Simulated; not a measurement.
# Co2MnSn, r2SCAN: a self-consistent calculation at fixed positions

Program: an electronic-structure code (development build), plane waves with its own PAW datasets. The cell is a known structure type with other elements put in, at an estimated volume. It was generated, and needn't be a real material.

## Input

Lengths are in Å, energies in eV and positions fractional. Keys for the starting density, mixing and convergence are left out.

```yaml
crystal:
  lattice:
    - [0.0, 3.030543, 3.030543]
    - [3.030543, 0.0, 3.030543]
    - [3.030543, 3.030543, 0.0]
  atoms:
    - { symbol: Co, position: [0.25, 0.25, 0.25] }
    - { symbol: Co, position: [0.75, 0.75, 0.75] }
    - { symbol: Mn, position: [0.0, 0.0, 0.0] }
    - { symbol: Sn, position: [0.5, 0.5, 0.5] }
kpoints:
  mp_grid: { grid: [5, 5, 5], shift: [0.0, 0.0, 0.0] }
magnetization:
  spin_polarized: false
scf:
  occupations: { method: gaussian, width: 0.2037 }
  lower_state_search: "off"
hamiltonian:
  pseudopotentials: { kind: paw }
  xc: r2scan
basis:
  ecutwfc: 500
```

## Result

- Free energy: -20202.9287 eV per cell, -5050.7322 eV per atom (its zero depends on the PAW datasets)
- Energy extrapolated to zero smearing: -20202.7743 eV per cell
- Valence electrons: 63
- k-points at the start of the run: 10
- Spin: not polarised

Electrons near each atom are the smooth valence density's integral over a sphere (radii in Å: Co 1.39, Mn 1.40, Sn 1.40). The spheres may overlap, only waves up to 11 Å⁻¹ are summed, and the values aren't ionic charges.

| Atom | Electrons |
|---|---|
| Co 1 | 16.75 |
| Co 2 | 16.75 |
| Mn 3 | 14.53 |
| Sn 4 | 12.58 |

Long-wave Fourier components of the smooth valence density, as its integral over the cell times exp(-iG·r), in electrons:

| h k l | d, Å | Re | Im |
|---|---|---|---|
| 0 0 1 | 3.499 | 2.15 | 0.00 |
| 0 1 0 | 3.499 | 2.15 | 0.00 |
| 1 0 0 | 3.499 | 2.15 | 0.00 |
| 1 1 1 | 3.499 | 2.15 | 0.00 |
| 0 1 1 | 3.030 | -6.73 | 0.00 |
| 1 0 1 | 3.030 | -6.73 | 0.00 |
| 1 1 0 | 3.030 | -6.73 | 0.00 |
| 0 1 -1 | 2.143 | 33.9 | 0.00 |
| 1 0 -1 | 2.143 | 33.9 | 0.00 |
| 1 1 2 | 2.143 | 33.9 | 0.00 |
| 1 2 1 | 2.143 | 33.9 | 0.00 |
| 1 -1 0 | 2.143 | 33.9 | 0.00 |
| 2 1 1 | 2.143 | 33.9 | 0.00 |
| 0 1 2 | 1.827 | 2.15 | 0.00 |

This state isn't known to be the ground state.
